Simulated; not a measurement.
# Cd2Cr4O8, r2SCAN: a self-consistent calculation at fixed positions

Program: an electronic-structure code (development build), plane waves with its own PAW datasets. The cell is strained, with displaced atoms. It was generated, and needn't be a real material.

## Input

Lengths are in Å, energies in eV and positions fractional. Keys for the starting density, mixing and convergence are left out.

```yaml
crystal:
  lattice:
    - [0.253583, 4.159434, 4.322754]
    - [4.311793, 0.281898, 4.294438]
    - [4.495229, 4.314555, 0.098462]
  atoms:
    - { symbol: Cd, position: [0.009416, 0.997008, 0.007042] }
    - { symbol: Cd, position: [0.244621, 0.253687, 0.258202] }
    - { symbol: Cr, position: [0.619182, 0.618872, 0.619918] }
    - { symbol: Cr, position: [0.128943, 0.612493, 0.625582] }
    - { symbol: Cr, position: [0.631291, 0.614124, 0.127212] }
    - { symbol: Cr, position: [0.606076, 0.138184, 0.625873] }
    - { symbol: O, position: [0.368896, 0.400344, 0.38343] }
    - { symbol: O, position: [0.403655, 0.872832, 0.852357] }
    - { symbol: O, position: [0.379129, 0.381569, 0.857231] }
    - { symbol: O, position: [0.859923, 0.421104, 0.856656] }
    - { symbol: O, position: [0.850926, 0.384201, 0.391018] }
    - { symbol: O, position: [0.86462, 0.862592, 0.860069] }
    - { symbol: O, position: [0.378307, 0.84265, 0.37903] }
    - { symbol: O, position: [0.867161, 0.857076, 0.410192] }
kpoints:
  mp_grid: { grid: [4, 4, 4], shift: [0.5, 0.0, 0.0] }
magnetization:
  spin_polarized: false
scf:
  occupations: { method: cold, width: 0.0331 }
  lower_state_search: "off"
hamiltonian:
  pseudopotentials: { kind: paw }
  xc: r2scan
basis:
  ecutwfc: 500
```

## Result

- Free energy: -34612.8261 eV per cell, -2472.3447 eV per atom (its zero depends on the PAW datasets)
- Energy extrapolated to zero smearing: -34612.8265 eV per cell
- Valence electrons: 144
- k-points at the start of the run: 32
- Spin: not polarised

Electrons near each atom are the smooth valence density's integral over a sphere (radii in Å: Cd 1.40, Cr 1.40, O 0.95). The spheres may overlap, only waves up to 11 Å⁻¹ are summed, and the values aren't ionic charges.

| Atom | Electrons |
|---|---|
| Cd 1 | 19.48 |
| Cd 2 | 19.68 |
| Cr 3 | 13.86 |
| Cr 4 | 14.17 |
| Cr 5 | 13.83 |
| Cr 6 | 13.92 |
| O 7 | 5.80 |
| O 8 | 5.83 |
| O 9 | 5.78 |
| O 10 | 5.81 |
| O 11 | 5.85 |
| O 12 | 5.72 |
| O 13 | 5.80 |
| O 14 | 5.77 |

Long-wave Fourier components of the smooth valence density, as the integral over the cell of the density times exp(-iG·r), in electrons:

| h k l | d, Å | Re | Im |
|---|---|---|---|
| 1 1 1 | 5.104 | -2.05 | -4.09 |
| 0 0 1 | 4.948 | -4.13 | 1.95 |
| 1 0 0 | 4.707 | -2.27 | -0.48 |
| 0 1 0 | 4.660 | -5.63 | 1.46 |
| 0 1 1 | 4.259 | 2.08 | 0.71 |
| 1 1 0 | 4.258 | -0.91 | -0.66 |
| 1 0 1 | 4.078 | 0.84 | -1.37 |
| 1 1 2 | 3.111 | 27.9 | -2.77 |
| 1 2 1 | 3.032 | 28.1 | -0.59 |
| 1 0 -1 | 2.990 | 27.3 | 2.53 |
| 2 1 1 | 2.989 | 27.1 | -2.15 |
| 0 1 -1 | 2.903 | 27.0 | 1.05 |
| 1 -1 0 | 2.804 | 26.4 | -2.27 |
| 1 2 2 | 2.655 | 22.1 | -24.2 |

This state isn't known to be the ground state. Spin polarisation was switched off, and a magnetic state may lie much lower.
